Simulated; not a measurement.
# La4Cd2As4, r2SCAN: a self-consistent calculation at fixed positions

Program: an electronic-structure code (development build), plane waves with its own PAW datasets. The cell is a known structure type with other elements put in, then strained and with its atoms displaced. It was generated, and needn't be a real material.

## Input

Lengths are in Å, energies in eV and positions fractional. Keys for the starting density, mixing and convergence are left out.

```yaml
crystal:
  lattice:
    - [4.489077, 0.173057, 0.095646]
    - [1.913638, -8.173478, 0.377811]
    - [-0.158257, 0.285553, -7.935823]
  atoms:
    - { symbol: La, position: [0.31556, 0.408391, 0.422434] }
    - { symbol: La, position: [0.685857, 0.578789, 0.969842] }
    - { symbol: La, position: [0.442564, 0.094327, 0.770825] }
    - { symbol: La, position: [0.517376, 0.96927, 0.308262] }
    - { symbol: Cd, position: [0.081723, 0.805516, 0.559225] }
    - { symbol: Cd, position: [0.925847, 0.205112, 0.108549] }
    - { symbol: As, position: [0.17771, 0.922118, 0.966105] }
    - { symbol: As, position: [0.900251, 0.094203, 0.484154] }
    - { symbol: As, position: [0.261627, 0.345429, 0.999772] }
    - { symbol: As, position: [0.713861, 0.646403, 0.511096] }
kpoints:
  mp_grid: { grid: [4, 3, 3], shift: [0.0, 0.0, 0.5] }
magnetization:
  spin_polarized: false
scf:
  occupations: { method: fermi_dirac, width: 0.0293 }
  lower_state_search: "off"
hamiltonian:
  pseudopotentials: { kind: paw }
  xc: r2scan
basis:
  ecutwfc: 500
```

## Result

- Free energy: -61059.7426 eV per cell, -6105.9743 eV per atom (its zero depends on the PAW datasets)
- Energy extrapolated to zero smearing: -61059.7301 eV per cell
- Valence electrons: 144
- k-points at the start of the run: 19
- Spin: not polarised

Electrons near each atom are the smooth valence density's integral over a sphere (radii in Å: La 1.40, Cd 1.40, As 1.40). The spheres may overlap, only waves up to 11 Å⁻¹ are summed, and the values aren't ionic charges.

| Atom | Electrons |
|---|---|
| La 1 | 8.15 |
| La 2 | 8.11 |
| La 3 | 8.34 |
| La 4 | 8.39 |
| Cd 5 | 18.98 |
| Cd 6 | 18.99 |
| As 7 | 14.19 |
| As 8 | 14.41 |
| As 9 | 14.42 |
| As 10 | 14.24 |

Long-wave Fourier components of the smooth valence density, as its integral over the cell times exp(-iG·r), in electrons:

| h k l | d, Å | Re | Im |
|---|---|---|---|
| 0 1 0 | 8.223 | 20.3 | -6.21 |
| 0 0 1 | 7.912 | -4.32 | -4.49 |
| 0 1 -1 | 5.939 | 12.7 | -31.5 |
| 0 1 1 | 5.490 | -19.9 | -29.2 |
| 1 0 0 | 4.409 | 22.9 | -6.48 |
| 1 1 0 | 4.232 | 14.0 | -8.98 |
| 0 2 0 | 4.112 | -8.13 | -2.64 |
| 0 0 2 | 3.956 | 59.2 | -7.79 |
| 1 0 -1 | 3.892 | -11.9 | -15.4 |
| 1 1 -1 | 3.835 | 1.53 | -17.0 |
| 1 0 1 | 3.813 | 5.24 | -21.8 |
| 0 2 -1 | 3.771 | 1.91 | 14.9 |
| 0 1 -2 | 3.679 | -2.56 | 9.94 |
| 1 1 1 | 3.637 | -11.8 | -20.1 |

This state isn't known to be the ground state.
